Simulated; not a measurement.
# AsClGe2, a composed functional: a self-consistent calculation at fixed positions

Program: an electronic-structure code (development build), plane waves with its own PAW datasets. The cell is a known structure type with other elements put in, at an estimated volume. It was generated, and needn't be a real material.

## Input

Lengths are in Å, energies in eV and positions fractional. Keys for the starting density, mixing and convergence are left out.

```yaml
crystal:
  lattice:
    - [1.94584, 3.370291, 0.0]
    - [-1.94584, 3.370291, 0.0]
    - [-1.94584, 1.123427, 6.576117]
  atoms:
    - { symbol: As, position: [0.5, 0.0, 0.5] }
    - { symbol: Cl, position: [0.0, 0.0, 0.0] }
    - { symbol: Ge, position: [0.2313, 0.5374, 0.6939] }
    - { symbol: Ge, position: [0.7687, 0.4626, 0.3061] }
kpoints:
  mp_grid: { grid: [5, 6, 3], shift: [0.5, 0.0, 0.5] }
magnetization:
  spin_polarized: false
scf:
  occupations: { method: cold, width: 0.0414 }
  lower_state_search: "off"
hamiltonian:
  pseudopotentials: { kind: paw }
  xc:
    exchange: { pbe: { weight: 1.0, kappa: 0.616, mu: 0.1364 } }
    correlation: lyp
basis:
  ecutwfc: 420
```

## Result

- Free energy: -14379.4866 eV per cell, -3594.8717 eV per atom (its zero depends on the PAW datasets)
- Energy extrapolated to zero smearing: -14379.4866 eV per cell
- Valence electrons: 50
- k-points at the start of the run: 46
- Spin: not polarised

Electrons near each atom are the smooth valence density's integral over a sphere (radii in Å: As 1.40, Cl 1.28, Ge 1.40). The spheres may overlap, only waves up to 11 Å⁻¹ are summed, and the values aren't ionic charges.

| Atom | Electrons |
|---|---|
| As 1 | 14.39 |
| Cl 2 | 6.13 |
| Ge 3 | 12.68 |
| Ge 4 | 12.68 |

Long-wave Fourier components of the smooth valence density, as its integral over the cell times exp(-iG·r), in electrons:

| h k l | d, Å | Re | Im |
|---|---|---|---|
| 0 0 1 | 6.576 | -16.2 | 0.00 |
| 0 1 1 | 3.322 | -4.40 | 0.00 |
| 1 1 0 | 3.322 | -4.41 | 0.00 |
| 1 0 0 | 3.322 | -4.41 | 0.00 |
| 0 0 2 | 3.288 | -0.70 | 0.00 |
| 1 1 1 | 3.189 | -5.02 | 0.00 |
| 1 0 -1 | 3.189 | -5.01 | 0.00 |
| 0 1 0 | 3.189 | -5.04 | 0.00 |
| 0 1 2 | 2.783 | 29.1 | 0.00 |
| 1 1 -1 | 2.783 | 29.1 | 0.00 |
| 1 0 1 | 2.783 | 29.1 | 0.00 |
| 1 1 2 | 2.563 | 3.43 | 0.00 |
| 1 0 -2 | 2.563 | 3.42 | 0.00 |
| 0 1 -1 | 2.563 | 3.44 | 0.00 |

This state isn't known to be the ground state.
